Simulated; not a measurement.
# Sr2N4C2, r2SCAN: a self-consistent calculation at fixed positions

Program: an electronic-structure code (development build), plane waves with its own PAW datasets. The cell is strained, with displaced atoms. It was generated, and needn't be a real material.

## Input

Lengths are in Å, energies in eV and positions fractional. Keys for the starting density, mixing and convergence are left out.

```yaml
crystal:
  lattice:
    - [3.95021, 2.271156, -4.968653]
    - [-1.981199, 3.377028, -0.018435]
    - [1.971099, 1.093004, 4.945982]
  atoms:
    - { symbol: Sr, position: [0.501462, 0.015117, 0.984047] }
    - { symbol: Sr, position: [0.005578, 0.483829, 0.522933] }
    - { symbol: "N", position: [0.426701, 0.501978, 0.674031] }
    - { symbol: "N", position: [0.928603, 0.002151, 0.146232] }
    - { symbol: "N", position: [0.070231, 0.01079, 0.8436] }
    - { symbol: "N", position: [0.578367, 0.51812, 0.324905] }
    - { symbol: C, position: [0.018028, 0.015422, 0.014474] }
    - { symbol: C, position: [0.49894, 0.535565, 0.494795] }
kpoints:
  mp_grid: { grid: [3, 5, 4], shift: [0.5, 0.5, 0.0] }
magnetization:
  spin_polarized: false
scf:
  occupations: { method: fermi_dirac }
  lower_state_search: "off"
hamiltonian:
  pseudopotentials: { kind: paw }
  xc: r2scan
basis:
  ecutwfc: 500
```

## Result

- Free energy: -9158.6258 eV per cell, -1144.8282 eV per atom (its zero depends on the PAW datasets)
- Energy extrapolated to zero smearing: -9158.6258 eV per cell
- Valence electrons: 48
- k-points at the start of the run: 31
- Spin: not polarised

Electrons near each atom are the smooth valence density's integral over a sphere (radii in Å: Sr 1.40, N 1.02, C 1.06). The spheres may overlap, only waves up to 11 Å⁻¹ are summed, and the values aren't ionic charges.

| Atom | Electrons |
|---|---|
| Sr 1 | 8.08 |
| Sr 2 | 8.06 |
| N 3 | 5.33 |
| N 4 | 5.66 |
| N 5 | 5.68 |
| N 6 | 5.34 |
| C 7 | 6.21 |
| C 8 | 5.13 |

Long-wave Fourier components of the smooth valence density, as the integral over the cell of the density times exp(-iG·r), in electrons:

| h k l | d, Å | Re | Im |
|---|---|---|---|
| 1 0 0 | 6.206 | 0.16 | -0.45 |
| 0 0 1 | 5.003 | 1.22 | 1.51 |
| 1 0 -1 | 4.953 | -6.59 | -0.17 |
| 0 1 0 | 3.915 | 0.21 | -0.66 |
| 1 -1 0 | 3.324 | 8.30 | 1.40 |
| 1 0 1 | 3.314 | 7.29 | 0.23 |
| 1 1 0 | 3.298 | 7.65 | -1.57 |
| 2 0 -1 | 3.271 | 1.38 | -1.33 |
| 0 1 -1 | 3.108 | 20.9 | -0.83 |
| 2 0 0 | 3.103 | 22.9 | -0.99 |
| 1 1 -1 | 3.086 | 1.52 | 2.11 |
| 0 1 1 | 3.059 | 21.8 | -1.23 |
| 1 -1 -1 | 3.057 | 1.17 | -0.16 |
| 1 0 -2 | 2.717 | 1.12 | 2.29 |

This state isn't known to be the ground state.
